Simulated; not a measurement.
# GeAg2S4Cs, BLYP: a self-consistent calculation at fixed positions

Program: an electronic-structure code (development build), plane waves with its own PAW datasets. The cell is a known structure type with other elements put in, then strained and with its atoms displaced. It was generated, and needn't be a real material.

## Input

Lengths are in Å, energies in eV and positions fractional. Keys for the starting density, mixing and convergence are left out.

```yaml
crystal:
  lattice:
    - [-3.434958, 3.42626, 4.03624]
    - [3.39765, -3.413893, 3.993932]
    - [3.463234, 3.442169, -4.025707]
  atoms:
    - { symbol: Ge, position: [0.502063, 0.502953, 0.998765] }
    - { symbol: Ag, position: [0.779336, 0.276137, 0.542267] }
    - { symbol: Ag, position: [0.253247, 0.735679, 0.493004] }
    - { symbol: S, position: [0.506504, 0.514761, 0.367804] }
    - { symbol: S, position: [0.474332, 0.852194, 0.002051] }
    - { symbol: S, position: [0.127153, 0.161909, 0.608249] }
    - { symbol: S, position: [0.830133, 0.442559, 0.980908] }
    - { symbol: Cs, position: [0.990282, 0.007123, 0.986961] }
kpoints:
  mp_grid: { grid: [4, 4, 4], shift: [0.0, 0.0, 0.5] }
magnetization:
  spin_polarized: false
scf:
  occupations: { method: fermi_dirac }
  lower_state_search: "off"
hamiltonian:
  pseudopotentials: { kind: paw }
  xc: blyp
basis:
  ecutwfc: 420
```

## Result

- Free energy: -28835.1544 eV per cell, -3604.3943 eV per atom (its zero depends on the PAW datasets)
- Energy extrapolated to zero smearing: -28835.0962 eV per cell
- Valence electrons: 85
- k-points at the start of the run: 32
- Spin: not polarised

Electrons near each atom are the smooth valence density's integral over a sphere (radii in Å: Ge 1.40, Ag 1.40, S 1.32, Cs 1.40). The spheres may overlap, only waves up to 11 Å⁻¹ are summed, and the values aren't ionic charges.

| Atom | Electrons |
|---|---|
| Ge 1 | 13.26 |
| Ag 2 | 18.07 |
| Ag 3 | 17.92 |
| S 4 | 5.36 |
| S 5 | 5.34 |
| S 6 | 5.37 |
| S 7 | 5.42 |
| Cs 8 | 6.77 |

Long-wave Fourier components of the smooth valence density, as its integral over the cell times exp(-iG·r), in electrons:

| h k l | d, Å | Re | Im |
|---|---|---|---|
| 1 0 -1 | 5.240 | -6.95 | 0.11 |
| 1 0 0 | 5.228 | -6.94 | 0.41 |
| 0 1 -1 | 5.211 | -10.1 | -0.04 |
| 0 1 0 | 5.192 | -13.7 | -1.29 |
| 0 0 1 | 4.874 | -11.5 | 4.05 |
| 1 -1 0 | 4.834 | -12.2 | 4.16 |
| 1 1 -1 | 4.015 | -20.4 | -0.36 |
| 1 -1 1 | 3.434 | 31.5 | -5.12 |
| 1 -1 -1 | 3.430 | 31.6 | 1.44 |
| 1 1 -2 | 3.106 | 38.1 | -7.94 |
| 2 0 -1 | 3.102 | 36.6 | 5.32 |
| 1 1 0 | 3.092 | 38.2 | -12.1 |
| 0 2 -1 | 3.075 | 37.7 | 9.22 |
| 1 0 -2 | 2.882 | -10.5 | 4.54 |

This state isn't known to be the ground state.
